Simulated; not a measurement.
# Na6Al2P4, PBE: a self-consistent calculation at fixed positions

Program: an electronic-structure code (development build), plane waves with its own PAW datasets. The cell is disordered. It was generated, and needn't be a real material.

## Input

Lengths are in Å, energies in eV and positions fractional. Keys for the starting density, mixing and convergence are left out.

```yaml
crystal:
  lattice:
    - [7.584198, -1.280897, -0.603296]
    - [0.083839, 6.469773, -0.22496]
    - [-0.103454, -0.626819, 5.686931]
  atoms:
    - { symbol: Na, position: [0.369531, 0.728901, 0.21992] }
    - { symbol: Na, position: [0.138038, 0.03814, 0.022222] }
    - { symbol: Al, position: [0.842617, 0.354901, 0.546313] }
    - { symbol: Al, position: [0.15712, 0.380969, 0.417075] }
    - { symbol: P, position: [0.33531, 0.196507, 0.686672] }
    - { symbol: P, position: [0.4604, 0.901136, 0.81221] }
    - { symbol: P, position: [0.685127, 0.697759, 0.467955] }
    - { symbol: P, position: [0.904695, 0.433994, 0.136335] }
    - { symbol: Na, position: [0.613312, 0.524568, 0.868269] }
    - { symbol: Na, position: [0.495216, 0.295738, 0.292513] }
    - { symbol: Na, position: [0.043861, 0.824446, 0.485006] }
    - { symbol: Na, position: [0.753676, 0.983981, 0.15565] }
kpoints:
  mp_grid: { grid: [3, 3, 3], shift: [0.0, 0.5, 0.0] }
magnetization:
  spin_polarized: false
scf:
  occupations: { method: fermi_dirac }
  lower_state_search: "off"
hamiltonian:
  pseudopotentials: { kind: paw }
  xc: pbe
basis:
  ecutwfc: 420
```

## Result

- Free energy: -13014.7696 eV per cell, -1084.5641 eV per atom (its zero depends on the PAW datasets)
- Energy extrapolated to zero smearing: -13014.6906 eV per cell
- Valence electrons: 80
- k-points at the start of the run: 14
- Spin: not polarised

Electrons near each atom are the smooth valence density's integral over a sphere (radii in Å: Na 1.40, Al 1.40, P 1.39). The spheres may overlap, only waves up to 11 Å⁻¹ are summed, and the values aren't ionic charges.

| Atom | Electrons |
|---|---|
| Na 1 | 8.33 |
| Na 2 | 8.31 |
| Al 3 | 1.92 |
| Al 4 | 2.02 |
| P 5 | 4.33 |
| P 6 | 4.23 |
| P 7 | 4.23 |
| P 8 | 4.30 |
| Na 9 | 8.39 |
| Na 10 | 8.40 |
| Na 11 | 8.32 |
| Na 12 | 8.36 |

Long-wave Fourier components of the smooth valence density, as the integral over the cell of the density times exp(-iG·r), in electrons:

| h k l | d, Å | Re | Im |
|---|---|---|---|
| 1 0 0 | 7.588 | -8.82 | 0.48 |
| 0 1 0 | 6.320 | 4.93 | 5.29 |
| 0 0 1 | 5.633 | 4.38 | -15.0 |
| 1 -1 0 | 5.302 | 10.5 | -10.2 |
| 1 0 -1 | 4.760 | -4.75 | 1.78 |
| 0 1 -1 | 4.580 | 3.77 | -0.24 |
| 1 1 0 | 4.507 | 10.5 | -4.28 |
| 1 0 1 | 4.319 | -3.80 | 2.32 |
| 1 -1 1 | 3.986 | 9.78 | 12.6 |
| 0 1 1 | 3.909 | 5.33 | -8.42 |
| 1 1 -1 | 3.860 | -8.33 | -7.74 |
| 2 0 0 | 3.794 | 4.80 | -5.92 |
| 1 -1 -1 | 3.747 | -5.28 | 1.56 |
| 2 -1 0 | 3.517 | -6.98 | -0.73 |

This state isn't known to be the ground state.
